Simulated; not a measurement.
# PtLa2In4, PBE with spin-orbit coupling: a self-consistent calculation at fixed positions

Program: an electronic-structure code (development build), plane waves with its own PAW datasets. The cell is a crystal's, with a point defect. It was generated, and needn't be a real material.

## Input

Lengths are in Å, energies in eV and positions fractional. Keys for the starting density, mixing and convergence are left out.

```yaml
crystal:
  lattice:
    - [4.833188, -0.072966, -0.133482]
    - [2.501101, -5.519652, -0.000912]
    - [0.21482, 0.091473, -7.654657]
  atoms:
    - { symbol: Pt, position: [0.731768, 0.600974, 0.758293] }
    - { symbol: La, position: [0.434034, 0.145878, 0.753278] }
    - { symbol: La, position: [0.583738, 0.858727, 0.213592] }
    - { symbol: In, position: [0.124374, 0.736091, 0.982154] }
    - { symbol: In, position: [0.905776, 0.23586, 0.471938] }
    - { symbol: In, position: [0.899119, 0.271775, 0.065156] }
    - { symbol: In, position: [0.130579, 0.712383, 0.539274] }
kpoints:
  mp_grid: { grid: [4, 4, 3], shift: [0.5, 0.5, 0.0] }
magnetization:
  noncollinear: true
  spin_orbit: true
scf:
  occupations: { method: fermi_dirac }
hamiltonian:
  pseudopotentials: { kind: paw_fr }
  xc: pbe
basis:
  ecutwfc: 420
```

## Result

- Free energy: -47470.3087 eV per cell, -6781.4727 eV per atom (its zero depends on the PAW datasets)
- Energy extrapolated to zero smearing: -47470.2191 eV per cell
- Valence electrons: 92
- k-points at the start of the run: 24
- Spin: spinor wavefunctions, with every site's spin moment under 0.01 μB

Electrons near each atom are the smooth valence density's integral over a sphere (radii in Å: Pt 1.40, La 1.40, In 1.40). The spheres may overlap, only waves up to 11 Å⁻¹ are summed, and the values aren't ionic charges.

| Atom | Electrons |
|---|---|
| Pt 1 | 16.84 |
| La 2 | 8.20 |
| La 3 | 8.21 |
| In 4 | 11.52 |
| In 5 | 11.46 |
| In 6 | 11.47 |
| In 7 | 11.42 |

Long-wave Fourier components of the smooth valence density, as its integral over the cell times exp(-iG·r), in electrons:

| h k l | d, Å | Re | Im |
|---|---|---|---|
| 0 0 1 | 7.644 | 2.64 | 14.3 |
| 0 1 0 | 5.480 | -6.78 | 8.78 |
| 0 1 -1 | 4.508 | 7.01 | 14.5 |
| 1 1 0 | 4.469 | 3.71 | -12.0 |
| 0 1 1 | 4.402 | -7.58 | -8.94 |
| 1 0 0 | 4.366 | 16.5 | 11.8 |
| 1 1 1 | 3.930 | -2.77 | -9.17 |
| 1 0 1 | 3.895 | -4.32 | -2.70 |
| 0 0 2 | 3.822 | 7.90 | -6.72 |
| 1 1 -1 | 3.790 | -2.18 | 5.46 |
| 1 0 -1 | 3.696 | 1.28 | 5.16 |
| 0 1 -2 | 3.173 | 1.89 | -4.28 |
| 0 1 2 | 3.098 | 1.63 | -4.73 |
| 1 0 2 | 2.967 | 27.5 | -16.1 |

This state isn't known to be the ground state.
